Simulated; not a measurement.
# V2O8SrNi2, r2SCAN +U: a self-consistent calculation at fixed positions

Program: an electronic-structure code (development build), plane waves with its own PAW datasets. The cell is a known structure type with other elements put in, at an estimated volume. It was generated, and needn't be a real material.

## Input

Lengths are in Å, energies in eV and positions fractional. Keys for the starting density, mixing and convergence are left out.

```yaml
crystal:
  lattice:
    - [2.518183, 4.36161, 0.0]
    - [-2.518183, 4.36161, 0.0]
    - [0.0, -2.907743, 7.45924]
  atoms:
    - { symbol: V, position: [0.42458, 0.42458, 0.27374] }
    - { symbol: V, position: [0.57542, 0.57542, 0.72626] }
    - { symbol: O, position: [0.34994, 0.34994, 0.04982] }
    - { symbol: O, position: [0.65006, 0.65006, 0.95018] }
    - { symbol: Sr, position: [0.0, 0.0, 0.0] }
    - { symbol: O, position: [0.87865, 0.56535, 0.65895] }
    - { symbol: O, position: [0.21495, 0.87865, 0.65895] }
    - { symbol: O, position: [0.56535, 0.21495, 0.65895] }
    - { symbol: O, position: [0.12135, 0.43465, 0.34105] }
    - { symbol: O, position: [0.78505, 0.12135, 0.34105] }
    - { symbol: O, position: [0.43465, 0.78505, 0.34105] }
    - { symbol: Ni, position: [0.16957, 0.16957, 0.50871] }
    - { symbol: Ni, position: [0.83043, 0.83043, 0.49129] }
kpoints:
  mp_grid: { grid: [4, 4, 3], shift: [0.5, 0.5, 0.5] }
magnetization:
  spin_polarized: false
scf:
  occupations: { method: methfessel_paxton, width: 0.0136 }
  lower_state_search: "off"
hamiltonian:
  pseudopotentials: { kind: paw }
  xc: r2scan
  hubbard:
    projectors: all-electron-ortho-atomic
    sites:
      - { species: Ni, l: d, u_eff: 3.71 }
      - { species: V, l: d, u_eff: 5.11 }
      - { species: O, l: p, u_eff: 3.38 }
basis:
  ecutwfc: 500
```

## Result

- Free energy: -25609.3740 eV per cell, -1969.9518 eV per atom (its zero depends on the PAW datasets)
- Energy extrapolated to zero smearing: -25609.3740 eV per cell
- Valence electrons: 120
- k-points at the start of the run: 24
- Spin: not polarised

Electrons near each atom are the smooth valence density's integral over a sphere (radii in Å: V 1.40, O 0.95, Sr 1.40, Ni 1.38). The spheres may overlap, only waves up to 11 Å⁻¹ are summed, and the values aren't ionic charges.

| Atom | Electrons |
|---|---|
| V 1 | 14.53 |
| V 2 | 14.53 |
| O 3 | 5.76 |
| O 4 | 5.76 |
| Sr 5 | 7.83 |
| O 6 | 5.78 |
| O 7 | 5.79 |
| O 8 | 5.79 |
| O 9 | 5.78 |
| O 10 | 5.79 |
| O 11 | 5.79 |
| Ni 12 | 17.65 |
| Ni 13 | 17.65 |

Eigenvalues of the Hubbard occupation matrices (for one spin):

- V 1 3d: 0.26 0.26 0.32 0.33 0.37
- V 2 3d: 0.26 0.26 0.32 0.33 0.37
- O 3 2p: 0.77 0.85 0.86
- O 4 2p: 0.77 0.85 0.86
- O 6 2p: 0.79 0.84 0.89
- O 7 2p: 0.80 0.83 0.90
- O 8 2p: 0.80 0.83 0.89
- O 9 2p: 0.79 0.84 0.89
- O 10 2p: 0.80 0.83 0.90
- O 11 2p: 0.80 0.83 0.89
- Ni 12 3d: 0.50 0.70 0.99 0.99 0.99
- Ni 13 3d: 0.50 0.70 0.99 0.99 0.99

Long-wave Fourier components of the smooth valence density, as its integral over the cell times exp(-iG·r), in electrons:

| h k l | d, Å | Re | Im |
|---|---|---|---|
| 0 0 1 | 7.459 | -36.6 | 0.00 |
| 0 1 0 | 4.281 | -2.37 | 0.00 |
| 1 0 0 | 4.281 | -2.36 | 0.00 |
| 1 1 -1 | 4.281 | -2.35 | 0.00 |
| 0 1 -1 | 4.064 | -1.17 | 0.00 |
| 1 0 -1 | 4.064 | -1.17 | 0.00 |
| 1 1 0 | 4.064 | -1.19 | 0.00 |
| 0 0 2 | 3.730 | 12.9 | 0.00 |
| 0 1 1 | 3.440 | -21.7 | 0.00 |
| 1 0 1 | 3.440 | -21.7 | 0.00 |
| 1 1 -2 | 3.440 | -21.7 | 0.00 |
| 0 1 -2 | 3.124 | 31.4 | 0.00 |
| 1 0 -2 | 3.124 | 31.3 | 0.00 |
| 1 1 1 | 3.124 | 31.4 | 0.00 |

A later search on this cell and these settings reached a state 16 meV per atom lower, so the state above isn't the ground state.
